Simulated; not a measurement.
# In8Pt2Yb2, PBE: a self-consistent calculation at fixed positions

Program: an electronic-structure code (development build), plane waves with its own PAW datasets. The cell is strained, with displaced atoms. It was generated, and needn't be a real material.

## Input

Lengths are in Å, energies in eV and positions fractional. Keys for the starting density, mixing and convergence are left out.

```yaml
crystal:
  lattice:
    - [4.476118, 0.001252, 0.003426]
    - [2.235728, -8.329269, -0.004182]
    - [-0.005793, -0.005354, -7.578825]
  atoms:
    - { symbol: In, position: [0.505651, 0.999966, 0.012473] }
    - { symbol: In, position: [0.50024, 0.014557, 0.487621] }
    - { symbol: Pt, position: [0.748892, 0.461034, 0.744311] }
    - { symbol: Pt, position: [0.227978, 0.551119, 0.229797] }
    - { symbol: In, position: [0.327423, 0.364299, 0.94945] }
    - { symbol: In, position: [0.660754, 0.620938, 0.453607] }
    - { symbol: In, position: [0.670885, 0.631075, 0.028439] }
    - { symbol: In, position: [0.348748, 0.364805, 0.546064] }
    - { symbol: Yb, position: [0.155581, 0.731046, 0.738411] }
    - { symbol: Yb, position: [0.900654, 0.259798, 0.233771] }
    - { symbol: In, position: [0.949792, 0.132824, 0.75605] }
    - { symbol: In, position: [0.076514, 0.882323, 0.249037] }
kpoints:
  mp_grid: { grid: [4, 2, 3], shift: [0.5, 0.5, 0.0] }
magnetization:
  spin_polarized: false
scf:
  occupations: { method: fermi_dirac }
  lower_state_search: "off"
hamiltonian:
  pseudopotentials: { kind: paw }
  xc: pbe
basis:
  ecutwfc: 420
```

## Result

- Free energy: -97423.7168 eV per cell, -8118.6431 eV per atom (its zero depends on the PAW datasets)
- Energy extrapolated to zero smearing: -97423.5705 eV per cell
- Valence electrons: 188
- k-points at the start of the run: 12
- Spin: not polarised

Electrons near each atom are the smooth valence density's integral over a sphere (radii in Å: In 1.40, Pt 1.40, Yb 1.40). The spheres may overlap, only waves up to 11 Å⁻¹ are summed, and the values aren't ionic charges.

| Atom | Electrons |
|---|---|
| In 1 | 11.45 |
| In 2 | 11.43 |
| Pt 3 | 17.18 |
| Pt 4 | 17.04 |
| In 5 | 11.61 |
| In 6 | 11.59 |
| In 7 | 11.62 |
| In 8 | 11.58 |
| Yb 9 | 21.99 |
| Yb 10 | 21.99 |
| In 11 | 11.46 |
| In 12 | 11.49 |

Long-wave Fourier components of the smooth valence density, as its integral over the cell times exp(-iG·r), in electrons:

| h k l | d, Å | Re | Im |
|---|---|---|---|
| 0 1 0 | 8.330 | -28.1 | -1.74 |
| 0 0 1 | 7.579 | 2.88 | -0.13 |
| 0 1 1 | 5.610 | -9.93 | -6.23 |
| 0 1 -1 | 5.602 | 8.84 | 3.32 |
| 1 0 0 | 4.323 | 6.84 | -5.51 |
| 1 1 0 | 4.322 | 18.8 | -4.82 |
| 0 2 0 | 4.165 | 1.66 | -5.82 |
| 0 0 2 | 3.789 | -31.5 | -7.89 |
| 1 0 -1 | 3.758 | 1.37 | 5.65 |
| 1 1 -1 | 3.756 | 2.78 | -6.40 |
| 1 1 1 | 3.753 | -6.27 | 3.56 |
| 1 0 1 | 3.752 | 4.15 | -4.77 |
| 0 2 1 | 3.652 | 0.43 | -1.89 |
| 0 2 -1 | 3.648 | -1.79 | 2.64 |

This state isn't known to be the ground state.
